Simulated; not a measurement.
# Hg6Sr4, PBE: a self-consistent calculation at fixed positions

Program: an electronic-structure code (development build), plane waves with its own PAW datasets. The cell is a known structure type with other elements put in, at an estimated volume. It was generated, and needn't be a real material.

## Input

Lengths are in Å, energies in eV and positions fractional. Keys for the starting density, mixing and convergence are left out.

```yaml
crystal:
  lattice:
    - [8.168592, 0.0, 0.0]
    - [0.0, 8.168592, 0.0]
    - [0.0, 0.0, 4.767209]
  atoms:
    - { symbol: Hg, position: [0.3714, 0.8714, 0.5] }
    - { symbol: Hg, position: [0.1286, 0.3714, 0.5] }
    - { symbol: Hg, position: [0.6286, 0.1286, 0.5] }
    - { symbol: Hg, position: [0.8714, 0.6286, 0.5] }
    - { symbol: Hg, position: [0.0, 0.0, 0.5] }
    - { symbol: Hg, position: [0.5, 0.5, 0.5] }
    - { symbol: Sr, position: [0.1734, 0.6734, 0.0] }
    - { symbol: Sr, position: [0.3266, 0.1734, 0.0] }
    - { symbol: Sr, position: [0.8266, 0.3266, 0.0] }
    - { symbol: Sr, position: [0.6734, 0.8266, 0.0] }
kpoints:
  mp_grid: { grid: [3, 3, 4], shift: [0.5, 0.5, 0.5] }
magnetization:
  spin_polarized: false
scf:
  occupations: { method: fermi_dirac }
  lower_state_search: "off"
hamiltonian:
  pseudopotentials: { kind: paw }
  xc: pbe
basis:
  ecutwfc: 420
```

## Result

- Free energy: -97062.0955 eV per cell, -9706.2095 eV per atom (its zero depends on the PAW datasets)
- Energy extrapolated to zero smearing: -97061.9476 eV per cell
- Valence electrons: 160
- k-points at the start of the run: 6
- Spin: not polarised

Electrons near each atom are the smooth valence density's integral over a sphere (radii in Å: Hg 1.40, Sr 1.40). The spheres may overlap, only waves up to 11 Å⁻¹ are summed, and the values aren't ionic charges.

| Atom | Electrons |
|---|---|
| Hg 1 | 18.61 |
| Hg 2 | 18.61 |
| Hg 3 | 18.61 |
| Hg 4 | 18.61 |
| Hg 5 | 18.50 |
| Hg 6 | 18.50 |
| Sr 7 | 7.99 |
| Sr 8 | 7.99 |
| Sr 9 | 7.99 |
| Sr 10 | 7.99 |

Long-wave Fourier components of the smooth valence density, as its integral over the cell times exp(-iG·r), in electrons:

| h k l | d, Å | Re | Im |
|---|---|---|---|
| 1 1 0 | 5.776 | -5.01 | 0.00 |
| 1 -1 0 | 5.776 | -5.01 | 0.00 |
| 0 0 1 | 4.767 | -71.0 | 0.00 |
| 0 2 0 | 4.084 | 13.7 | 0.00 |
| 2 0 0 | 4.084 | 13.7 | 0.00 |
| 1 1 1 | 3.677 | -6.25 | 0.00 |
| 1 1 -1 | 3.677 | -6.25 | 0.00 |
| 1 -1 1 | 3.677 | -6.25 | 0.00 |
| 1 -1 -1 | 3.677 | -6.25 | 0.00 |
| 1 2 0 | 3.653 | 25.3 | 0.00 |
| 1 -2 0 | 3.653 | -25.3 | 0.00 |
| 2 1 0 | 3.653 | -25.3 | 0.00 |
| 2 -1 0 | 3.653 | 25.3 | 0.00 |
| 0 2 1 | 3.102 | -34.2 | 0.00 |

This state isn't known to be the ground state.
